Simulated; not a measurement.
# HgAs2Cs4, PBE: a self-consistent calculation at fixed positions

Program: an electronic-structure code (development build), plane waves with its own PAW datasets. The cell is a known structure type with other elements put in, then strained and with its atoms displaced. It was generated, and needn't be a real material.

## Input

Lengths are in Å, energies in eV and positions fractional. Keys for the starting density, mixing and convergence are left out.

```yaml
crystal:
  lattice:
    - [3.006714, 5.087344, -0.016259]
    - [-3.019275, 5.094597, -0.000987]
    - [-3.039553, 1.684662, 9.866012]
  atoms:
    - { symbol: Hg, position: [0.997997, 0.97788, 0.023161] }
    - { symbol: As, position: [0.094382, 0.831792, 0.249312] }
    - { symbol: As, position: [0.896643, 0.158084, 0.721809] }
    - { symbol: Cs, position: [0.341257, 0.265685, 0.134375] }
    - { symbol: Cs, position: [0.616772, 0.732167, 0.839584] }
    - { symbol: Cs, position: [0.225499, 0.629475, 0.612022] }
    - { symbol: Cs, position: [0.780827, 0.422613, 0.381225] }
kpoints:
  mp_grid: { grid: [4, 4, 2], shift: [0.5, 0.5, 0.0] }
magnetization:
  spin_polarized: false
scf:
  occupations: { method: fermi_dirac }
  lower_state_search: "off"
hamiltonian:
  pseudopotentials: { kind: paw }
  xc: pbe
basis:
  ecutwfc: 420
```

## Result

- Free energy: -46210.4770 eV per cell, -6601.4967 eV per atom (its zero depends on the PAW datasets)
- Energy extrapolated to zero smearing: -46210.4752 eV per cell
- Valence electrons: 86
- k-points at the start of the run: 16
- Spin: not polarised

Electrons near each atom are the smooth valence density's integral over a sphere (radii in Å: Hg 1.40, As 1.40, Cs 1.40). The spheres may overlap, only waves up to 11 Å⁻¹ are summed, and the values aren't ionic charges.

| Atom | Electrons |
|---|---|
| Hg 1 | 18.76 |
| As 2 | 14.28 |
| As 3 | 13.90 |
| Cs 4 | 6.71 |
| Cs 5 | 6.70 |
| Cs 6 | 6.71 |
| Cs 7 | 6.70 |

Long-wave Fourier components of the smooth valence density, as its integral over the cell times exp(-iG·r), in electrons:

| h k l | d, Å | Re | Im |
|---|---|---|---|
| 0 0 1 | 9.861 | 14.0 | -2.36 |
| 0 1 1 | 5.115 | 30.1 | 1.30 |
| 1 0 0 | 5.097 | 32.6 | -0.20 |
| 1 1 0 | 5.020 | 37.8 | 1.86 |
| 0 0 2 | 4.931 | -11.3 | -9.87 |
| 1 0 -1 | 4.898 | 23.0 | 2.26 |
| 0 1 0 | 4.894 | 19.6 | 4.15 |
| 1 1 1 | 4.809 | 15.8 | 3.39 |
| 0 1 2 | 4.254 | -4.58 | -7.94 |
| 1 0 1 | 4.231 | -4.96 | -6.04 |
| 1 1 -1 | 4.200 | -4.12 | 3.80 |
| 1 0 -2 | 3.909 | 10.6 | 6.82 |
| 0 1 -1 | 3.897 | 8.79 | 3.25 |
| 1 1 2 | 3.853 | 8.47 | -6.26 |

This state isn't known to be the ground state.
